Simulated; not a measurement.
# Ba2CaOsO6, r2SCAN: a self-consistent calculation at fixed positions

Program: an electronic-structure code (development build), plane waves with its own PAW datasets. The cell is strained, with displaced atoms. It was generated, and needn't be a real material.

## Input

Lengths are in Å, energies in eV and positions fractional. Keys for the starting density, mixing and convergence are left out.

```yaml
crystal:
  lattice:
    - [-0.117751, 4.303195, 4.463162]
    - [4.138776, 0.024935, 4.320476]
    - [4.193103, 4.214836, -0.029392]
  atoms:
    - { symbol: Ba, position: [0.250084, 0.272541, 0.227267] }
    - { symbol: Ba, position: [0.755224, 0.758866, 0.751717] }
    - { symbol: Ca, position: [0.495246, 0.503731, 0.4959] }
    - { symbol: Os, position: [0.005156, 0.990796, 0.018497] }
    - { symbol: O, position: [0.787319, 0.244794, 0.204254] }
    - { symbol: O, position: [0.249696, 0.766656, 0.201715] }
    - { symbol: O, position: [0.224233, 0.772785, 0.773726] }
    - { symbol: O, position: [0.761218, 0.210947, 0.772506] }
    - { symbol: O, position: [0.227372, 0.264945, 0.754514] }
    - { symbol: O, position: [0.757918, 0.756, 0.240961] }
kpoints:
  mp_grid: { grid: [4, 4, 4], shift: [0.0, 0.5, 0.5] }
magnetization:
  spin_polarized: false
scf:
  occupations: { method: fermi_dirac, width: 0.0137 }
  lower_state_search: "off"
hamiltonian:
  pseudopotentials: { kind: paw }
  xc: r2scan
basis:
  ecutwfc: 500
```

## Result

- Free energy: -28567.6987 eV per cell, -2856.7699 eV per atom (its zero depends on the PAW datasets)
- Energy extrapolated to zero smearing: -28567.6954 eV per cell
- Valence electrons: 82
- k-points at the start of the run: 32
- Spin: not polarised

Electrons near each atom are the smooth valence density's integral over a sphere (radii in Å: Ba 1.40, Ca 1.40, Os 1.40, O 0.95). The spheres may overlap, only waves up to 11 Å⁻¹ are summed, and the values aren't ionic charges.

| Atom | Electrons |
|---|---|
| Ba 1 | 7.32 |
| Ba 2 | 7.32 |
| Ca 3 | 8.72 |
| Os 4 | 15.35 |
| O 5 | 5.72 |
| O 6 | 5.76 |
| O 7 | 5.68 |
| O 8 | 5.64 |
| O 9 | 5.61 |
| O 10 | 5.61 |

Long-wave Fourier components of the smooth valence density, as the integral over the cell of the density times exp(-iG·r), in electrons:

| h k l | d, Å | Re | Im |
|---|---|---|---|
| 1 0 0 | 5.087 | 8.64 | -0.64 |
| 0 0 1 | 4.950 | 10.9 | -1.02 |
| 1 1 1 | 4.905 | 6.36 | -1.12 |
| 0 1 0 | 4.871 | 6.66 | 0.98 |
| 1 1 0 | 4.403 | 17.9 | 1.31 |
| 1 0 1 | 4.245 | 18.5 | -1.33 |
| 0 1 1 | 4.222 | 18.7 | 0.62 |
| 1 0 -1 | 3.109 | 13.5 | -0.27 |
| 2 1 1 | 3.096 | 12.8 | -2.91 |
| 0 1 -1 | 3.017 | 12.5 | -0.17 |
| 1 -1 0 | 3.015 | 12.8 | 1.85 |
| 1 2 1 | 2.989 | 12.1 | 1.79 |
| 1 1 2 | 2.973 | 12.8 | -3.39 |
| 2 1 0 | 2.689 | 3.04 | -0.60 |

This state isn't known to be the ground state.
